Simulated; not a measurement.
# NdRe, a composed functional: a self-consistent calculation at fixed positions

Program: an electronic-structure code (development build), plane waves with its own PAW datasets. The cell is a known structure type with other elements put in, at an estimated volume. It was generated, and needn't be a real material.

## Input

Lengths are in Å, energies in eV and positions fractional. Keys for the starting density, mixing and convergence are left out.

```yaml
crystal:
  lattice:
    - [0.0, 2.856605, 2.856605]
    - [2.856605, 0.0, 2.856605]
    - [2.856605, 2.856605, 0.0]
  atoms:
    - { symbol: Nd, position: [0.0, 0.0, 0.0] }
    - { symbol: Re, position: [0.5, 0.5, 0.5] }
kpoints:
  mp_grid: { grid: [3, 3, 3], shift: [0, 0, 0] }
magnetization:
  spin_polarized: false
scf:
  occupations: { method: fermi_dirac }
hamiltonian:
  pseudopotentials: { kind: paw }
  xc: { exchange: pbesol, correlation: pbesol, exx: { coeff: 0.381 } }
basis:
  ecutwfc: 420
```

## Result

The hybrid ran on the mesh above. Its free energy and density were then corrected to a 6×6×6 mesh, by adding the change that a PBEsol run showed between the two meshes.

- Free energy: -18061.7076 eV per cell, -9030.8538 eV per atom (its zero depends on the PAW datasets)
- Valence electrons: 29
- Spin: not polarised

Electrons near each atom are the smooth valence density's integral over a sphere (radii in Å: Nd 1.40, Re 1.40). The spheres may overlap, only waves up to 11 Å⁻¹ are summed, and the values aren't ionic charges.

| Atom | Electrons |
|---|---|
| Nd 1 | 11.65 |
| Re 2 | 13.68 |

Long-wave Fourier components of the smooth valence density, as its integral over the cell times exp(-iG·r), in electrons:

| h k l | d, Å | Re | Im |
|---|---|---|---|
| 0 0 1 | 3.299 | -1.90 | 0.00 |
| 0 1 0 | 3.299 | -1.90 | 0.00 |
| 1 0 0 | 3.299 | -1.90 | 0.00 |
| 1 1 1 | 3.299 | -1.90 | 0.00 |
| 0 1 1 | 2.857 | 13.7 | 0.00 |
| 1 0 1 | 2.857 | 13.7 | 0.00 |
| 1 1 0 | 2.857 | 13.8 | 0.00 |
| 0 1 -1 | 2.020 | 7.65 | 0.00 |
| 1 0 -1 | 2.020 | 7.65 | 0.00 |
| 1 1 2 | 2.020 | 7.58 | 0.00 |
| 1 2 1 | 2.020 | 7.65 | 0.00 |
| 1 -1 0 | 2.020 | 7.58 | 0.00 |
| 2 1 1 | 2.020 | 7.65 | 0.00 |
| 0 1 2 | 1.723 | -1.49 | 0.00 |

A later search on this cell and these settings reached a lower state, so the state above isn't the ground state.
